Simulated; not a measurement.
# K2S2Rb2, r2SCAN: a self-consistent calculation at fixed positions

Program: an electronic-structure code (development build), plane waves with its own PAW datasets. The cell is a known structure type with other elements put in, at an estimated volume, with no exact symmetry. It was generated, and needn't be a real material.

## Input

Lengths are in Å, energies in eV and positions fractional. Keys for the starting density, mixing and convergence are left out.

```yaml
crystal:
  lattice:
    - [4.82571793, 0.01148763, -0.00189183]
    - [0.01148763, 4.91088068, -0.00163574]
    - [-0.00310244, -0.00268338, 8.20608634]
  atoms:
    - { symbol: K, position: [0.958615, 0.024516, 0.001122] }
    - { symbol: K, position: [0.52268, 0.538789, 0.038799] }
    - { symbol: S, position: [0.00088, 0.443726, 0.195313] }
    - { symbol: S, position: [0.556878, 0.949931, 0.826718] }
    - { symbol: Rb, position: [0.987201, 0.588339, 0.663931] }
    - { symbol: Rb, position: [0.542835, 0.044632, 0.352007] }
kpoints:
  mp_grid: { grid: [4, 4, 3], shift: [0.5, 0.5, 0.5] }
magnetization:
  spin_polarized: false
scf:
  occupations: { method: fermi_dirac }
  lower_state_search: "off"
hamiltonian:
  pseudopotentials: { kind: paw }
  xc: r2scan
basis:
  ecutwfc: 500
```

## Result

- Free energy: -11457.5030 eV per cell, -1909.5838 eV per atom (its zero depends on the PAW datasets)
- Energy extrapolated to zero smearing: -11457.5030 eV per cell
- Valence electrons: 48
- k-points at the start of the run: 24
- Spin: not polarised

Electrons near each atom are the smooth valence density's integral over a sphere (radii in Å: K 1.40, S 1.32, Rb 1.40). The spheres may overlap, only waves up to 11 Å⁻¹ are summed, and the values aren't ionic charges.

| Atom | Electrons |
|---|---|
| K 1 | 8.11 |
| K 2 | 8.02 |
| S 3 | 5.38 |
| S 4 | 5.40 |
| Rb 5 | 7.47 |
| Rb 6 | 7.46 |

Long-wave Fourier components of the smooth valence density, as the integral over the cell of the density times exp(-iG·r), in electrons:

| h k l | d, Å | Re | Im |
|---|---|---|---|
| 0 0 1 | 8.206 | 11.8 | -1.87 |
| 0 1 0 | 4.911 | 0.89 | 2.04 |
| 1 0 0 | 4.826 | 0.36 | 6.53 |
| 0 1 -1 | 4.215 | 6.20 | -0.22 |
| 0 1 1 | 4.213 | -6.07 | 0.27 |
| 1 0 -1 | 4.161 | 0.26 | -1.18 |
| 1 0 1 | 4.158 | -0.31 | 5.26 |
| 0 0 2 | 4.103 | 1.90 | -1.85 |
| 1 1 0 | 3.450 | -4.22 | 2.24 |
| 1 -1 0 | 3.434 | -3.78 | 3.16 |
| 1 1 -1 | 3.182 | 13.6 | -2.54 |
| 1 1 1 | 3.179 | 10.7 | -5.72 |
| 1 -1 -1 | 3.168 | 10.9 | 5.50 |
| 1 -1 1 | 3.168 | 14.3 | 4.95 |

This state isn't known to be the ground state.
